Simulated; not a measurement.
# Au2InZn, a composed functional: a self-consistent calculation at fixed positions

Program: an electronic-structure code (development build), plane waves with its own PAW datasets. The cell is a known structure type with other elements put in, then strained and with its atoms displaced. It was generated, and needn't be a real material.

## Input

Lengths are in Å, energies in eV and positions fractional. Keys for the starting density, mixing and convergence are left out.

```yaml
crystal:
  lattice:
    - [0.013028, 3.248138, 3.351386]
    - [3.387528, -0.036165, 3.400579]
    - [3.355901, 3.265704, -0.004538]
  atoms:
    - { symbol: Au, position: [0.249254, 0.252136, 0.233144] }
    - { symbol: Au, position: [0.715476, 0.808887, 0.732794] }
    - { symbol: In, position: [0.960561, 0.005505, 0.048484] }
    - { symbol: Zn, position: [0.48983, 0.479304, 0.521137] }
kpoints:
  mp_grid: { grid: [5, 5, 5], shift: [0.0, 0.5, 0.5] }
magnetization:
  spin_polarized: false
scf:
  occupations: { method: fermi_dirac }
  lower_state_search: "off"
hamiltonian:
  pseudopotentials: { kind: paw }
  xc: { exchange: b88, correlation: pbe }
basis:
  ecutwfc: 420
```

## Result

- Free energy: -35326.7511 eV per cell, -8831.6878 eV per atom (its zero depends on the PAW datasets)
- Energy extrapolated to zero smearing: -35326.7294 eV per cell
- Valence electrons: 63
- k-points at the start of the run: 63
- Spin: not polarised

Electrons near each atom are the smooth valence density's integral over a sphere (radii in Å: Au 1.40, In 1.40, Zn 1.40). The spheres may overlap, only waves up to 11 Å⁻¹ are summed, and the values aren't ionic charges.

| Atom | Electrons |
|---|---|
| Au 1 | 17.85 |
| Au 2 | 17.88 |
| In 3 | 11.53 |
| Zn 4 | 11.12 |

Long-wave Fourier components of the smooth valence density, as its integral over the cell times exp(-iG·r), in electrons:

| h k l | d, Å | Re | Im |
|---|---|---|---|
| 0 1 0 | 3.900 | 4.63 | -2.51 |
| 0 0 1 | 3.852 | -0.76 | -1.46 |
| 1 1 1 | 3.843 | -2.40 | -1.45 |
| 1 0 0 | 3.825 | -3.60 | 1.28 |
| 1 1 0 | 3.378 | -8.75 | 5.60 |
| 0 1 1 | 3.365 | -8.50 | -0.65 |
| 1 0 1 | 3.275 | -7.58 | -6.51 |
| 1 2 1 | 2.400 | 30.7 | -2.30 |
| 0 1 -1 | 2.370 | 29.7 | -1.80 |
| 1 0 -1 | 2.368 | 30.1 | 4.56 |
| 1 -1 0 | 2.353 | 29.2 | 6.28 |
| 1 1 2 | 2.340 | 30.1 | -0.38 |
| 2 1 1 | 2.332 | 30.4 | 4.21 |
| 1 2 0 | 2.048 | -4.83 | -0.22 |

This state isn't known to be the ground state.
